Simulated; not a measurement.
# Er4S4, r2SCAN: a self-consistent calculation at fixed positions

Program: an electronic-structure code (development build), plane waves with its own PAW datasets. The cell is a slab in vacuum. It was generated, and needn't be a real material.

## Input

Lengths are in Å, energies in eV and positions fractional. Keys for the starting density, mixing and convergence are left out.

```yaml
crystal:
  lattice:
    - [3.715772, 0.0, 0.0]
    - [1.871283, -3.357538, 0.0]
    - [0.0, 0.0, 27.71625687]
  atoms:
    - { symbol: Er, position: [0.079655, 0.073507, 0.30667922], spin: 3.0 }
    - { symbol: Er, position: [0.413623, 0.38585, 0.41716662], spin: -3.0 }
    - { symbol: Er, position: [0.726819, 0.67509, 0.52687943], spin: 3.0 }
    - { symbol: Er, position: [0.04054, 0.990342, 0.64052083], spin: -3.0 }
    - { symbol: S, position: [0.753408, 0.721609, 0.36252886] }
    - { symbol: S, position: [0.033626, 0.03439, 0.47094112] }
    - { symbol: S, position: [0.364724, 0.339555, 0.58467293] }
    - { symbol: S, position: [0.723993, 0.635224, 0.69332078] }
kpoints:
  mp_grid: { grid: [6, 5, 1], shift: [0.0, 0.0, 0.0] }
magnetization:
  spin_polarized: true
scf:
  occupations: { method: fermi_dirac, width: 0.0103 }
hamiltonian:
  pseudopotentials: { kind: paw }
  xc: r2scan
efield:
  axis: 3
  dipole_correction: true
basis:
  ecutwfc: 500
```

## Result

- Free energy: -52037.1504 eV per cell, -6504.6438 eV per atom (its zero depends on the PAW datasets)
- Energy extrapolated to zero smearing: -52037.1490 eV per cell
- Valence electrons: 112
- k-points at the start of the run: 16
- Spin: collinear
- Total spin moment of the cell: about 0.7 μB

Electrons near each atom are the smooth valence density's integral over a sphere (radii in Å: Er 1.40, S 1.32). The spheres may overlap, only waves up to 11 Å⁻¹ are summed, and the values aren't ionic charges. The spin moments are the program's own, from other spheres that don't overlap.

| Atom | Electrons | Spin moment, μB |
|---|---|---|
| Er 1 | 19.87 | 2.92 |
| Er 2 | 20.11 | -2.79 |
| Er 3 | 20.04 | 2.75 |
| Er 4 | 19.96 | -2.93 |
| S 5 | 5.64 | 0.02 |
| S 6 | 5.67 | 0.00 |
| S 7 | 5.62 | -0.01 |
| S 8 | 5.38 | 0.01 |

Long-wave Fourier components of the smooth valence density, as its integral over the cell times exp(-iG·r), in electrons:

| h k l | d, Å | Re | Im |
|---|---|---|---|
| 0 0 1 | 27.716 | -78.8 | -7.78 |
| 0 0 2 | 13.858 | 13.5 | 3.35 |
| 0 0 3 | 9.239 | 23.1 | 6.09 |
| 0 0 4 | 6.929 | -12.7 | -4.54 |
| 0 0 5 | 5.543 | -10.9 | -7.82 |
| 0 0 6 | 4.619 | 13.1 | 11.7 |
| 0 0 7 | 3.959 | 2.44 | 6.71 |
| 0 0 8 | 3.465 | -10.4 | -35.3 |
| 0 1 0 | 3.357 | 9.08 | -0.19 |
| 0 1 1 | 3.333 | -11.1 | -2.12 |
| 0 1 -1 | 3.333 | 15.1 | -3.51 |
| 0 1 2 | 3.263 | -6.81 | -1.65 |
| 0 1 -2 | 3.263 | -36.8 | 18.8 |
| 1 1 0 | 3.257 | 12.7 | -10.7 |

This state isn't known to be the ground state. An open f shell has many self-consistent states, and a run often ends in a higher one.
